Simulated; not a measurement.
# Cs2PbO2, PBEsol: a self-consistent calculation at fixed positions

Program: an electronic-structure code (development build), plane waves with its own PAW datasets. The cell is a known structure type with other elements put in, at an estimated volume. It was generated, and needn't be a real material. It carries a charge of +1 e.

## Input

Lengths are in Å, energies in eV and positions fractional. Keys for the starting density, mixing and convergence are left out.

```yaml
crystal:
  lattice:
    - [0.0, 4.188042, 0.0]
    - [4.188042, 0.0, 0.0]
    - [2.094021, 2.094021, -7.399443]
  atoms:
    - { symbol: Cs, position: [0.331, 0.331, 0.338], spin: 0.2 }
    - { symbol: Cs, position: [0.669, 0.669, 0.662], spin: 0.2 }
    - { symbol: Pb, position: [0.0, 0.0, 0.0], spin: 0.2 }
    - { symbol: O, position: [0.141, 0.141, 0.718], spin: 0.2 }
    - { symbol: O, position: [0.859, 0.859, 0.282], spin: 0.2 }
kpoints:
  mp_grid: { grid: [5, 5, 3], shift: [0.0, 0.0, 0.5] }
magnetization:
  spin_polarized: true
scf:
  occupations: { method: fermi_dirac, width: 0.0289 }
hamiltonian:
  pseudopotentials: { kind: paw }
  xc: pbesol
basis:
  ecutwfc: 420
total_charge: 1.0
```

## Result

- Free energy: -24054.4546 eV per cell, -4810.8909 eV per atom (its zero depends on the PAW datasets)
- Energy extrapolated to zero smearing: -24054.4544 eV per cell
- Valence electrons: 43
- k-points at the start of the run: 24
- Spin: collinear
- Total spin moment of the cell: about 1.0 μB

Electrons near each atom are the smooth valence density's integral over a sphere (radii in Å: Cs 1.40, Pb 1.40, O 0.95). The spheres may overlap, only waves up to 11 Å⁻¹ are summed, and the values aren't ionic charges. The spin moments are the program's own, from other spheres that don't overlap.

| Atom | Electrons | Spin moment, μB |
|---|---|---|
| Cs 1 | 6.67 | 0.01 |
| Cs 2 | 6.67 | 0.01 |
| Pb 3 | 12.01 | 0.06 |
| O 4 | 5.46 | 0.36 |
| O 5 | 5.46 | 0.36 |

Long-wave Fourier components of the smooth valence density, as the integral over the cell of the density times exp(-iG·r), in electrons:

| h k l | d, Å | Re | Im |
|---|---|---|---|
| 0 0 1 | 7.399 | 2.11 | 0.00 |
| 0 1 0 | 4.030 | 11.5 | 0.00 |
| 0 1 1 | 4.030 | 11.5 | 0.00 |
| 1 0 0 | 4.030 | 11.5 | 0.00 |
| 1 0 1 | 4.030 | 11.5 | 0.00 |
| 0 0 2 | 3.700 | -4.55 | 0.00 |
| 0 1 2 | 3.193 | 6.42 | 0.00 |
| 0 1 -1 | 3.193 | 6.42 | 0.00 |
| 1 0 2 | 3.193 | 6.42 | 0.00 |
| 1 0 -1 | 3.193 | 6.42 | 0.00 |
| 1 1 1 | 2.961 | 22.0 | 0.00 |
| 1 -1 0 | 2.961 | 22.0 | 0.00 |
| 1 1 0 | 2.749 | 2.62 | 0.00 |
| 1 1 2 | 2.749 | 2.62 | 0.00 |

This state isn't known to be the ground state.
